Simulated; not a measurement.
# O6CaBa2W, PBE: a self-consistent calculation at fixed positions

Program: an electronic-structure code (development build), plane waves with its own PAW datasets. The cell is strained, with displaced atoms. It was generated, and needn't be a real material.

## Input

Lengths are in Å, energies in eV and positions fractional. Keys for the starting density, mixing and convergence are left out.

```yaml
crystal:
  lattice:
    - [0.01476, 5.913676, 0.007034]
    - [5.960705, 0.01476, 0.052245]
    - [2.950742, 2.959238, -4.178663]
  atoms:
    - { symbol: O, position: [0.29699, 0.20919, 0.00593] }
    - { symbol: O, position: [0.219606, 0.745168, 0.972309] }
    - { symbol: O, position: [0.755947, 0.841586, 0.94796] }
    - { symbol: O, position: [0.793425, 0.276637, 0.98718] }
    - { symbol: Ca, position: [0.484548, 0.499909, 0.002017] }
    - { symbol: Ba, position: [0.723865, 0.253295, 0.543237] }
    - { symbol: Ba, position: [0.271234, 0.773607, 0.484694] }
    - { symbol: W, position: [0.002333, 0.989628, 0.990004] }
    - { symbol: O, position: [0.221129, 0.202839, 0.581187] }
    - { symbol: O, position: [0.771694, 0.780497, 0.427906] }
kpoints:
  mp_grid: { grid: [4, 4, 4], shift: [0.0, 0.5, 0.0] }
magnetization:
  spin_polarized: false
scf:
  occupations: { method: fermi_dirac }
  lower_state_search: "off"
hamiltonian:
  pseudopotentials: { kind: paw }
  xc: pbe
basis:
  ecutwfc: 420
```

## Result

- Free energy: -27516.8522 eV per cell, -2751.6852 eV per atom (its zero depends on the PAW datasets)
- Energy extrapolated to zero smearing: -27516.8522 eV per cell
- Valence electrons: 80
- k-points at the start of the run: 32
- Spin: not polarised

Electrons near each atom are the smooth valence density's integral over a sphere (radii in Å: O 0.95, Ca 1.40, Ba 1.40, W 1.40). The spheres may overlap, only waves up to 11 Å⁻¹ are summed, and the values aren't ionic charges.

| Atom | Electrons |
|---|---|
| O 1 | 5.69 |
| O 2 | 5.74 |
| O 3 | 5.76 |
| O 4 | 5.65 |
| Ca 5 | 8.93 |
| Ba 6 | 7.43 |
| Ba 7 | 7.39 |
| W 8 | 13.73 |
| O 9 | 5.89 |
| O 10 | 5.77 |

Long-wave Fourier components of the smooth valence density, as the integral over the cell of the density times exp(-iG·r), in electrons:

| h k l | d, Å | Re | Im |
|---|---|---|---|
| 0 1 0 | 4.904 | 9.45 | -0.01 |
| 1 0 0 | 4.844 | 3.69 | -0.70 |
| 1 0 1 | 4.833 | 5.35 | 0.13 |
| 0 1 1 | 4.824 | 7.56 | 0.91 |
| 1 1 1 | 4.208 | 15.6 | 6.00 |
| 0 0 1 | 4.208 | 17.4 | 4.59 |
| 1 -1 0 | 4.188 | 14.6 | -1.87 |
| 1 1 0 | 2.997 | 11.4 | 1.67 |
| 1 -1 1 | 2.984 | 9.78 | 0.43 |
| 0 2 1 | 2.980 | 12.3 | 1.63 |
| 2 0 1 | 2.957 | 12.2 | 2.22 |
| 1 1 2 | 2.955 | 10.5 | 1.44 |
| 1 -1 -1 | 2.952 | 9.95 | 0.43 |
| 0 1 -1 | 2.555 | -1.72 | -1.74 |

This state isn't known to be the ground state.
